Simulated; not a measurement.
# HSnGaCa, a composed functional: a self-consistent calculation at fixed positions

Program: an electronic-structure code (development build), plane waves with its own PAW datasets. The cell is a known structure type with other elements put in, at an estimated volume, with no exact symmetry. It was generated, and needn't be a real material.

## Input

Lengths are in Å, energies in eV and positions fractional. Keys for the starting density, mixing and convergence are left out.

```yaml
crystal:
  lattice:
    - [2.12183008, 3.72389666, -0.01938277]
    - [-2.16982984, 3.75160922, -0.13259403]
    - [0.12825498, -0.09940347, 5.14291345]
  atoms:
    - { symbol: H, position: [0.665385, 0.669359, 0.974613] }
    - { symbol: Sn, position: [0.332121, 0.328533, 0.452158] }
    - { symbol: Ga, position: [0.664295, 0.654623, 0.612092] }
    - { symbol: Ca, position: [0.001523, 0.996821, 0.994146] }
kpoints:
  mp_grid: { grid: [5, 5, 4], shift: [0.0, 0.5, 0.0] }
magnetization:
  spin_polarized: false
scf:
  occupations: { method: fermi_dirac }
  lower_state_search: "off"
hamiltonian:
  pseudopotentials: { kind: paw }
  xc: { exchange: { rpbe: 0.15, pbe: 0.85 }, correlation: pbesol }
basis:
  ecutwfc: 420
```

## Result

- Free energy: -11662.9348 eV per cell, -2915.7337 eV per atom (its zero depends on the PAW datasets)
- Energy extrapolated to zero smearing: -11662.9330 eV per cell
- Valence electrons: 38
- k-points at the start of the run: 51
- Spin: not polarised

Electrons near each atom are the smooth valence density's integral over a sphere (radii in Å: H 0.66, Sn 1.40, Ga 1.40, Ca 1.40). The spheres may overlap, only waves up to 11 Å⁻¹ are summed, and the values aren't ionic charges.

| Atom | Electrons |
|---|---|
| H 1 | 0.64 |
| Sn 2 | 12.45 |
| Ga 3 | 12.21 |
| Ca 4 | 8.39 |

Long-wave Fourier components of the smooth valence density, as its integral over the cell times exp(-iG·r), in electrons:

| h k l | d, Å | Re | Im |
|---|---|---|---|
| 0 0 1 | 5.135 | -10.8 | 4.35 |
| 0 1 0 | 3.737 | -4.17 | 0.65 |
| 1 1 0 | 3.735 | -3.33 | -1.61 |
| 1 0 0 | 3.700 | -3.88 | 0.90 |
| 0 1 -1 | 3.118 | 20.5 | 4.04 |
| 1 1 -1 | 3.079 | 4.90 | 0.06 |
| 1 0 1 | 3.038 | 5.41 | -0.22 |
| 1 0 -1 | 2.968 | 19.7 | 2.99 |
| 1 1 1 | 2.966 | 19.6 | -1.83 |
| 0 1 1 | 2.933 | 5.57 | -0.20 |
| 0 0 2 | 2.567 | 12.6 | -3.72 |
| 0 1 -2 | 2.182 | -7.87 | -5.44 |
| 1 2 0 | 2.164 | 17.5 | 1.71 |
| 1 1 -2 | 2.156 | 9.93 | 0.97 |

This state isn't known to be the ground state.
